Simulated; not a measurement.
# N2P2Tm, r2SCAN: a self-consistent calculation at fixed positions

Program: an electronic-structure code (development build), plane waves with its own PAW datasets. The cell is a known structure type with other elements put in, then strained and with its atoms displaced. It was generated, and needn't be a real material.

## Input

Lengths are in Å, energies in eV and positions fractional. Keys for the starting density, mixing and convergence are left out.

```yaml
crystal:
  lattice:
    - [0.042541, 3.849671, -0.010978]
    - [3.907468, 0.042541, -0.022916]
    - [2.002907, 1.959473, -4.6845]
  atoms:
    - { symbol: "N", position: [0.745806, 0.288872, 0.54491] }
    - { symbol: "N", position: [0.257411, 0.728821, 0.458136] }
    - { symbol: P, position: [0.33859, 0.32389, 0.246297] }
    - { symbol: P, position: [0.60773, 0.679523, 0.781467] }
    - { symbol: Tm, position: [0.978754, 0.093904, 0.015791] }
kpoints:
  mp_grid: { grid: [5, 5, 4], shift: [0.0, 0.5, 0.0] }
magnetization:
  spin_polarized: false
scf:
  occupations: { method: gaussian, width: 0.0568 }
  lower_state_search: standard
hamiltonian:
  pseudopotentials: { kind: paw }
  xc: r2scan
basis:
  ecutwfc: 500
```

## Result

- Free energy: -15205.3895 eV per cell, -3041.0779 eV per atom (its zero depends on the PAW datasets)
- Energy extrapolated to zero smearing: -15205.3803 eV per cell
- Valence electrons: 43
- k-points at the start of the run: 51
- Spin: not polarised

Electrons near each atom are the smooth valence density's integral over a sphere (radii in Å: N 1.02, P 1.39, Tm 1.40). The spheres may overlap, only waves up to 11 Å⁻¹ are summed, and the values aren't ionic charges.

| Atom | Electrons |
|---|---|
| N 1 | 4.50 |
| N 2 | 4.52 |
| P 3 | 4.74 |
| P 4 | 4.53 |
| Tm 5 | 21.00 |

Long-wave Fourier components of the smooth valence density, as its integral over the cell times exp(-iG·r), in electrons:

| h k l | d, Å | Re | Im |
|---|---|---|---|
| 0 0 1 | 4.667 | 11.6 | -1.90 |
| 0 1 1 | 3.619 | 12.2 | -10.9 |
| 0 1 0 | 3.589 | 10.8 | -9.56 |
| 1 0 1 | 3.565 | 11.6 | 0.33 |
| 1 0 0 | 3.551 | 13.7 | 1.77 |
| 1 1 1 | 2.772 | 9.50 | -7.34 |
| 1 -1 0 | 2.712 | 7.62 | 9.97 |
| 0 1 2 | 2.448 | 6.25 | -9.61 |
| 1 0 2 | 2.426 | 17.0 | -1.00 |
| 0 1 -1 | 2.420 | 13.1 | -6.35 |
| 1 0 -1 | 2.413 | 16.0 | 3.39 |
| 1 1 2 | 2.397 | 15.9 | -8.60 |
| 1 1 0 | 2.371 | 16.8 | -6.39 |
| 1 -1 -1 | 2.349 | 14.3 | 10.3 |

This state isn't known to be the ground state.
